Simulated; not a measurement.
# Hg2Cs4Se4, r2SCAN: a self-consistent calculation at fixed positions

Program: an electronic-structure code (development build), plane waves with its own PAW datasets. The cell is strained, with displaced atoms. It was generated, and needn't be a real material.

## Input

Lengths are in Å, energies in eV and positions fractional. Keys for the starting density, mixing and convergence are left out.

```yaml
crystal:
  lattice:
    - [8.250619, 0.018397, 0.013994]
    - [0.023218, 10.374301, -0.040176]
    - [0.008055, -0.018323, 4.726459]
  atoms:
    - { symbol: Hg, position: [0.492352, 0.508817, 0.992081] }
    - { symbol: Hg, position: [0.003101, 0.002531, 0.013738] }
    - { symbol: Cs, position: [0.368459, 0.830259, 0.501105] }
    - { symbol: Cs, position: [0.613347, 0.156063, 0.499221] }
    - { symbol: Cs, position: [0.889616, 0.662757, 0.517565] }
    - { symbol: Cs, position: [0.095962, 0.346323, 0.497065] }
    - { symbol: Se, position: [0.238712, 0.573574, 0.997946] }
    - { symbol: Se, position: [0.761994, 0.41018, 0.993741] }
    - { symbol: Se, position: [0.73521, 0.911894, 0.008922] }
    - { symbol: Se, position: [0.269112, 0.093976, 0.981444] }
kpoints:
  mp_grid: { grid: [2, 2, 4], shift: [0.5, 0.5, 0.5] }
magnetization:
  spin_polarized: false
scf:
  occupations: { method: cold, width: 0.1638 }
  lower_state_search: "off"
hamiltonian:
  pseudopotentials: { kind: paw }
  xc: r2scan
basis:
  ecutwfc: 500
```

## Result

- Free energy: -72321.7326 eV per cell, -7232.1733 eV per atom (its zero depends on the PAW datasets)
- Energy extrapolated to zero smearing: -72321.7326 eV per cell
- Valence electrons: 140
- k-points at the start of the run: 8
- Spin: not polarised

Electrons near each atom are the smooth valence density's integral over a sphere (radii in Å: Hg 1.40, Cs 1.40, Se 1.40). The spheres may overlap, only waves up to 11 Å⁻¹ are summed, and the values aren't ionic charges.

| Atom | Electrons |
|---|---|
| Hg 1 | 18.85 |
| Hg 2 | 18.70 |
| Cs 3 | 6.69 |
| Cs 4 | 6.70 |
| Cs 5 | 6.70 |
| Cs 6 | 6.70 |
| Se 7 | 15.34 |
| Se 8 | 15.06 |
| Se 9 | 15.08 |
| Se 10 | 15.08 |

Long-wave Fourier components of the smooth valence density, as its integral over the cell times exp(-iG·r), in electrons:

| h k l | d, Å | Re | Im |
|---|---|---|---|
| 0 1 0 | 10.374 | -1.29 | -0.55 |
| 1 0 0 | 8.251 | 0.20 | -1.24 |
| 1 1 0 | 6.471 | 19.7 | 0.52 |
| 1 -1 0 | 6.443 | 20.2 | 2.55 |
| 0 2 0 | 5.187 | 49.4 | -1.50 |
| 0 0 1 | 4.726 | 64.9 | 1.45 |
| 1 2 0 | 4.400 | -35.0 | 0.70 |
| 1 -2 0 | 4.382 | 34.9 | -5.08 |
| 0 1 -1 | 4.314 | -1.41 | 1.07 |
| 0 1 1 | 4.288 | 0.15 | -3.54 |
| 2 0 0 | 4.125 | -18.1 | 1.93 |
| 1 0 1 | 4.107 | -0.06 | -2.66 |
| 1 0 -1 | 4.095 | -3.13 | 0.92 |
| 2 1 0 | 3.839 | -10.4 | -1.21 |

This state isn't known to be the ground state.
